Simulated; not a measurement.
# MnBi2Ag4, r2SCAN: a self-consistent calculation at fixed positions

Program: an electronic-structure code (development build), plane waves with its own PAW datasets. The cell is a known structure type with other elements put in, then strained and with its atoms displaced. It was generated, and needn't be a real material.

## Input

Lengths are in Å, energies in eV and positions fractional. Keys for the starting density, mixing and convergence are left out.

```yaml
crystal:
  lattice:
    - [1.980256, 3.419962, 0.000816]
    - [-1.9398, 3.396605, 0.007237]
    - [-0.033689, -2.25756, 12.337342]
  atoms:
    - { symbol: Mn, position: [0.072294, 0.943717, 0.998264] }
    - { symbol: Bi, position: [0.365345, 0.380009, 0.284526] }
    - { symbol: Bi, position: [0.541264, 0.491675, 0.705599] }
    - { symbol: Ag, position: [0.053831, 0.160068, 0.400025] }
    - { symbol: Ag, position: [0.001099, 0.736625, 0.59114] }
    - { symbol: Ag, position: [0.268307, 0.37905, 0.896456] }
    - { symbol: Ag, position: [0.773402, 0.66842, 0.09632] }
kpoints:
  mp_grid: { grid: [5, 5, 2], shift: [0.0, 0.5, 0.5] }
magnetization:
  spin_polarized: false
scf:
  occupations: { method: fermi_dirac }
  lower_state_search: "off"
hamiltonian:
  pseudopotentials: { kind: paw }
  xc: r2scan
basis:
  ecutwfc: 500
```

## Result

- Free energy: -59132.7535 eV per cell, -8447.5362 eV per atom (its zero depends on the PAW datasets)
- Energy extrapolated to zero smearing: -59132.5843 eV per cell
- Valence electrons: 121
- k-points at the start of the run: 25
- Spin: not polarised

Electrons near each atom are the smooth valence density's integral over a sphere (radii in Å: Mn 1.40, Bi 1.40, Ag 1.40). The spheres may overlap, only waves up to 11 Å⁻¹ are summed, and the values aren't ionic charges.

| Atom | Electrons |
|---|---|
| Mn 1 | 14.49 |
| Bi 2 | 12.92 |
| Bi 3 | 13.08 |
| Ag 4 | 18.19 |
| Ag 5 | 18.37 |
| Ag 6 | 18.18 |
| Ag 7 | 18.12 |

Long-wave Fourier components of the smooth valence density, as its integral over the cell times exp(-iG·r), in electrons:

| h k l | d, Å | Re | Im |
|---|---|---|---|
| 0 0 1 | 12.340 | 7.04 | -0.23 |
| 0 0 2 | 6.170 | 14.4 | 0.09 |
| 0 0 3 | 4.113 | 23.8 | 1.63 |
| 1 0 0 | 3.401 | 22.5 | -14.0 |
| 1 1 -1 | 3.393 | 4.22 | -7.20 |
| 0 1 0 | 3.368 | -15.4 | 1.89 |
| 1 0 -1 | 3.360 | -12.5 | 4.66 |
| 1 1 0 | 3.353 | 0.54 | 12.2 |
| 0 1 -1 | 3.323 | 3.10 | 14.6 |
| 1 0 1 | 3.203 | -3.00 | -4.41 |
| 1 1 -2 | 3.196 | -7.28 | -8.02 |
| 0 1 1 | 3.180 | -10.8 | -3.51 |
| 1 0 -2 | 3.103 | -1.63 | 0.05 |
| 1 1 1 | 3.099 | -22.9 | 9.39 |

This state isn't known to be the ground state.
